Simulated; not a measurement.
# Rh3NdB2, PBEsol: a self-consistent calculation at fixed positions

Program: an electronic-structure code (development build), plane waves with its own PAW datasets. The cell is a known structure type with other elements put in, then strained and with its atoms displaced. It was generated, and needn't be a real material.

## Input

Lengths are in Å, energies in eV and positions fractional. Keys for the starting density, mixing and convergence are left out.

```yaml
crystal:
  lattice:
    - [2.876301, 4.783377, -0.166777]
    - [-2.588175, 4.617028, -0.13808]
    - [-0.017003, -0.104281, 3.276646]
  atoms:
    - { symbol: Rh, position: [0.504818, 0.485955, 0.473456] }
    - { symbol: Rh, position: [0.49818, 0.991512, 0.522653] }
    - { symbol: Rh, position: [0.962556, 0.534195, 0.461044] }
    - { symbol: Nd, position: [0.024145, 0.978882, 0.960313] }
    - { symbol: B, position: [0.339215, 0.360414, 0.024545] }
    - { symbol: B, position: [0.658698, 0.671946, 0.987028] }
kpoints:
  mp_grid: { grid: [4, 4, 6], shift: [0.0, 0.5, 0.5] }
magnetization:
  spin_polarized: false
scf:
  occupations: { method: fermi_dirac }
  lower_state_search: "off"
hamiltonian:
  pseudopotentials: { kind: paw }
  xc: pbesol
basis:
  ecutwfc: 420
```

## Result

- Free energy: -26559.0234 eV per cell, -4426.5039 eV per atom (its zero depends on the PAW datasets)
- Energy extrapolated to zero smearing: -26558.7180 eV per cell
- Valence electrons: 71
- k-points at the start of the run: 48
- Spin: not polarised

Electrons near each atom are the smooth valence density's integral over a sphere (radii in Å: Rh 1.40, Nd 1.40, B 1.15). The spheres may overlap, only waves up to 11 Å⁻¹ are summed, and the values aren't ionic charges.

| Atom | Electrons |
|---|---|
| Rh 1 | 16.68 |
| Rh 2 | 16.56 |
| Rh 3 | 16.50 |
| Nd 4 | 11.59 |
| B 5 | 2.87 |
| B 6 | 2.96 |

Long-wave Fourier components of the smooth valence density, as its integral over the cell times exp(-iG·r), in electrons:

| h k l | d, Å | Re | Im |
|---|---|---|---|
| 1 0 0 | 4.845 | -6.84 | 2.01 |
| 1 1 0 | 4.686 | -5.73 | -0.39 |
| 0 1 0 | 4.596 | -6.11 | 4.03 |
| 0 0 1 | 3.272 | -23.6 | -1.40 |
| 2 1 0 | 2.785 | -1.78 | -3.32 |
| 1 1 -1 | 2.767 | 14.0 | -0.56 |
| 1 0 -1 | 2.763 | 14.0 | -2.64 |
| 1 -1 0 | 2.728 | -1.32 | -6.39 |
| 0 1 -1 | 2.697 | 13.4 | -7.62 |
| 1 0 1 | 2.663 | 14.6 | -3.78 |
| 1 2 0 | 2.643 | -2.22 | -4.18 |
| 0 1 1 | 2.634 | 12.8 | 5.80 |
| 1 1 1 | 2.606 | 13.8 | 0.91 |
| 2 0 0 | 2.422 | 28.6 | 2.24 |

This state isn't known to be the ground state.
